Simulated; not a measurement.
# Rb6Cd18Pt3, r2SCAN: a self-consistent calculation at fixed positions

Program: an electronic-structure code (development build), plane waves with its own PAW datasets. The cell is a slab in vacuum. It was generated, and needn't be a real material.

## Input

Lengths are in Å, energies in eV and positions fractional. Keys for the starting density, mixing and convergence are left out.

```yaml
crystal:
  lattice:
    - [6.88435, 0.0, 0.0]
    - [-3.442118, -5.967851, 0.0]
    - [0.0, 0.0, 31.11014679]
  atoms:
    - { symbol: Rb, position: [0.487466, 0.498419, 0.3564039] }
    - { symbol: Rb, position: [0.832769, 0.187216, 0.54188059] }
    - { symbol: Rb, position: [0.172146, 0.824977, 0.72677725] }
    - { symbol: Rb, position: [0.846705, 0.178736, 0.27812143] }
    - { symbol: Rb, position: [0.142922, 0.803891, 0.44591136] }
    - { symbol: Rb, position: [0.52235, 0.520319, 0.63281319] }
    - { symbol: Cd, position: [0.316144, 0.155505, 0.27988729] }
    - { symbol: Cd, position: [0.658944, 0.823134, 0.45779367] }
    - { symbol: Cd, position: [0.001322, 0.490609, 0.63468292] }
    - { symbol: Cd, position: [0.99595, 0.510654, 0.35919602] }
    - { symbol: Cd, position: [0.358878, 0.218314, 0.53842866] }
    - { symbol: Cd, position: [0.679998, 0.854736, 0.71392684] }
    - { symbol: Cd, position: [0.503072, 0.000435, 0.35389597] }
    - { symbol: Cd, position: [0.825769, 0.657428, 0.53757191] }
    - { symbol: Cd, position: [0.159406, 0.31479, 0.7246657] }
    - { symbol: Cd, position: [0.852556, 0.672353, 0.27322276] }
    - { symbol: Cd, position: [0.147201, 0.283299, 0.45428773] }
    - { symbol: Cd, position: [0.501709, 0.00655, 0.63351621] }
    - { symbol: Cd, position: [0.026057, 0.97691, 0.36283243] }
    - { symbol: Cd, position: [0.314708, 0.631448, 0.54380599] }
    - { symbol: Cd, position: [0.684676, 0.319684, 0.71942881] }
    - { symbol: Cd, position: [0.325101, 0.667233, 0.27473183] }
    - { symbol: Cd, position: [0.667674, 0.322068, 0.45480128] }
    - { symbol: Cd, position: [0.000333, 0.014629, 0.63700553] }
    - { symbol: Pt, position: [0.16167, 0.793725, 0.31521511] }
    - { symbol: Pt, position: [0.506712, 0.501033, 0.49254728] }
    - { symbol: Pt, position: [0.833349, 0.161503, 0.67668192] }
kpoints:
  mp_grid: { grid: [3, 3, 1], shift: [0.0, 0.0, 0.0] }
magnetization:
  spin_polarized: false
scf:
  occupations: { method: fermi_dirac }
  lower_state_search: "off"
hamiltonian:
  pseudopotentials: { kind: paw }
  xc: r2scan
efield:
  axis: 3
  dipole_correction: true
  amplitude: 0.065
basis:
  ecutwfc: 500
```

## Result

- Free energy: -206087.2169 eV per cell, -7632.8599 eV per atom (its zero depends on the PAW datasets)
- Energy extrapolated to zero smearing: -206087.0502 eV per cell
- Valence electrons: 468
- k-points at the start of the run: 5
- Spin: not polarised

Electrons near each atom are the smooth valence density's integral over a sphere (radii in Å: Rb 1.40, Cd 1.40, Pt 1.40). The spheres may overlap, only waves up to 11 Å⁻¹ are summed, and the values aren't ionic charges.

| Atom | Electrons |
|---|---|
| Rb 1 | 7.55 |
| Rb 2 | 7.55 |
| Rb 3 | 7.50 |
| Rb 4 | 7.53 |
| Rb 5 | 7.54 |
| Rb 6 | 7.54 |
| Cd 7 | 18.89 |
| Cd 8 | 19.10 |
| Cd 9 | 18.92 |
| Cd 10 | 19.20 |
| Cd 11 | 19.11 |
| Cd 12 | 19.19 |
| Cd 13 | 18.93 |
| Cd 14 | 18.92 |
| Cd 15 | 18.82 |
| Cd 16 | 19.01 |
| Cd 17 | 18.83 |
| Cd 18 | 18.89 |
| Cd 19 | 18.91 |
| Cd 20 | 18.82 |
| Cd 21 | 19.01 |
| Cd 22 | 19.23 |
| Cd 23 | 18.93 |
| Cd 24 | 19.05 |
| Pt 25 | 18.30 |
| Pt 26 | 18.04 |
| Pt 27 | 18.20 |

Long-wave Fourier components of the smooth valence density, as its integral over the cell times exp(-iG·r), in electrons:

| h k l | d, Å | Re | Im |
|---|---|---|---|
| 0 0 1 | 31.110 | -278 | -5.70 |
| 0 0 2 | 15.555 | -38.3 | 0.65 |
| 0 0 3 | 10.370 | 105 | 5.26 |
| 0 0 4 | 7.777 | 47.6 | 0.40 |
| 0 0 5 | 6.222 | -118 | -10.3 |
| 0 1 0 | 5.968 | -3.57 | -5.89 |
| 1 0 0 | 5.963 | 9.35 | 0.86 |
| 1 -1 0 | 5.963 | -2.84 | -0.42 |
| 0 1 1 | 5.861 | 61.2 | 10.6 |
| 0 1 -1 | 5.861 | -35.8 | 2.28 |
| 1 0 1 | 5.857 | -39.4 | -5.22 |
| 1 0 -1 | 5.857 | 50.5 | -2.76 |
| 1 -1 1 | 5.857 | -58.4 | 2.84 |
| 1 -1 -1 | 5.857 | 37.4 | -1.98 |

This state isn't known to be the ground state.
